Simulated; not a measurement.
# Cu4La2, a composed functional: a self-consistent calculation at fixed positions

Program: an electronic-structure code (development build), plane waves with its own PAW datasets. The cell is a known structure type with other elements put in, at an estimated volume. It was generated, and needn't be a real material.

## Input

Lengths are in Å, energies in eV and positions fractional. Keys for the starting density, mixing and convergence are left out.

```yaml
crystal:
  lattice:
    - [-2.226382, 3.57121, 3.76763]
    - [4.452765, 0.0, 0.0]
    - [2.226382, 3.57121, -3.76763]
  atoms:
    - { symbol: Cu, position: [0.2165, 0.1659, 0.8847] }
    - { symbol: Cu, position: [0.6153, 0.1659, 0.2835] }
    - { symbol: Cu, position: [0.7835, 0.8341, 0.1153] }
    - { symbol: Cu, position: [0.3847, 0.8341, 0.7165] }
    - { symbol: La, position: [0.7883, 0.5383, 0.7117] }
    - { symbol: La, position: [0.2117, 0.4617, 0.2883] }
kpoints:
  mp_grid: { grid: [4, 5, 4], shift: [0.0, 0.5, 0.0] }
magnetization:
  spin_polarized: false
scf:
  occupations: { method: fermi_dirac }
  lower_state_search: "off"
hamiltonian:
  pseudopotentials: { kind: paw }
  xc: { exchange: r2scan, correlation: pbesol }
basis:
  ecutwfc: 500
```

## Result

- Free energy: -39094.3133 eV per cell, -6515.7189 eV per atom (its zero depends on the PAW datasets)
- Energy extrapolated to zero smearing: -39094.2460 eV per cell
- Valence electrons: 98
- k-points at the start of the run: 27
- Spin: not polarised

Electrons near each atom are the smooth valence density's integral over a sphere (radii in Å: Cu 1.40, La 1.40). The spheres may overlap, only waves up to 11 Å⁻¹ are summed, and the values aren't ionic charges.

| Atom | Electrons |
|---|---|
| Cu 1 | 18.58 |
| Cu 2 | 18.58 |
| Cu 3 | 18.58 |
| Cu 4 | 18.58 |
| La 5 | 8.30 |
| La 6 | 8.30 |

Long-wave Fourier components of the smooth valence density, as the integral over the cell of the density times exp(-iG·r), in electrons:

| h k l | d, Å | Re | Im |
|---|---|---|---|
| 0 0 1 | 5.184 | 15.1 | 0.00 |
| 1 0 0 | 5.184 | -15.1 | 0.00 |
| 1 -1 -1 | 3.833 | 21.4 | 0.00 |
| 0 1 0 | 3.833 | 21.4 | 0.00 |
| 1 0 -1 | 3.768 | -21.6 | 0.00 |
| 1 0 1 | 3.571 | 40.2 | 0.00 |
| 1 -1 -2 | 2.668 | 17.9 | 0.00 |
| 2 -1 -1 | 2.668 | -17.9 | 0.00 |
| 0 1 -1 | 2.668 | 17.9 | 0.00 |
| 1 1 0 | 2.668 | -17.9 | 0.00 |
| 0 1 2 | 2.613 | 28.0 | 0.00 |
| 1 1 1 | 2.613 | 28.0 | 0.00 |
| 1 -1 1 | 2.613 | 28.0 | 0.00 |
| 2 -1 0 | 2.613 | 28.0 | 0.00 |

This state isn't known to be the ground state.
